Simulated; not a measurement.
# Ag2Te4Ga2, r2SCAN: a self-consistent calculation at fixed positions

Program: an electronic-structure code (development build), plane waves with its own PAW datasets. The cell is disordered. It was generated, and needn't be a real material.

## Input

Lengths are in Å, energies in eV and positions fractional. Keys for the starting density, mixing and convergence are left out.

```yaml
crystal:
  lattice:
    - [6.506709, -0.222776, 0.101324]
    - [0.158598, 6.763745, 0.201012]
    - [-0.431861, -0.344232, 5.715705]
  atoms:
    - { symbol: Ag, position: [0.958882, 0.999925, 0.352263] }
    - { symbol: Ag, position: [0.429039, 0.842303, 0.292374] }
    - { symbol: Te, position: [0.625475, 0.831928, 0.80327] }
    - { symbol: Te, position: [0.583704, 0.300526, 0.433414] }
    - { symbol: Te, position: [0.209483, 0.432058, 0.089839] }
    - { symbol: Te, position: [0.982017, 0.565789, 0.609138] }
    - { symbol: Ga, position: [0.149295, 0.96381, 0.860869] }
    - { symbol: Ga, position: [0.781786, 0.255047, 0.935217] }
kpoints:
  mp_grid: { grid: [3, 3, 3], shift: [0.5, 0.5, 0.5] }
magnetization:
  spin_polarized: false
scf:
  occupations: { method: fermi_dirac }
  lower_state_search: "off"
hamiltonian:
  pseudopotentials: { kind: paw }
  xc: r2scan
basis:
  ecutwfc: 500
```

## Result

- Free energy: -50765.0643 eV per cell, -6345.6330 eV per atom (its zero depends on the PAW datasets)
- Energy extrapolated to zero smearing: -50764.9907 eV per cell
- Valence electrons: 128
- k-points at the start of the run: 14
- Spin: not polarised

Electrons near each atom are the smooth valence density's integral over a sphere (radii in Å: Ag 1.40, Te 1.40, Ga 1.40). The spheres may overlap, only waves up to 11 Å⁻¹ are summed, and the values aren't ionic charges.

| Atom | Electrons |
|---|---|
| Ag 1 | 17.83 |
| Ag 2 | 17.82 |
| Te 3 | 13.96 |
| Te 4 | 13.94 |
| Te 5 | 13.90 |
| Te 6 | 13.91 |
| Ga 7 | 11.57 |
| Ga 8 | 11.62 |

Long-wave Fourier components of the smooth valence density, as the integral over the cell of the density times exp(-iG·r), in electrons:

| h k l | d, Å | Re | Im |
|---|---|---|---|
| 0 1 0 | 6.765 | 14.8 | 4.06 |
| 1 0 0 | 6.500 | 5.77 | 4.02 |
| 0 0 1 | 5.730 | -3.49 | -7.72 |
| 1 -1 0 | 4.716 | -12.5 | 9.97 |
| 1 1 0 | 4.659 | 9.49 | -2.84 |
| 0 1 -1 | 4.444 | 5.08 | 1.07 |
| 1 0 -1 | 4.427 | 14.4 | -19.5 |
| 0 1 1 | 4.303 | -5.97 | -12.3 |
| 1 0 1 | 4.180 | -12.5 | -0.86 |
| 1 1 -1 | 3.734 | -6.07 | 8.24 |
| 1 -1 -1 | 3.676 | -10.9 | 21.5 |
| 1 -1 1 | 3.607 | 11.6 | 14.6 |
| 1 1 1 | 3.506 | 0.55 | -22.7 |
| 0 2 0 | 3.382 | 7.36 | 32.5 |

This state isn't known to be the ground state.
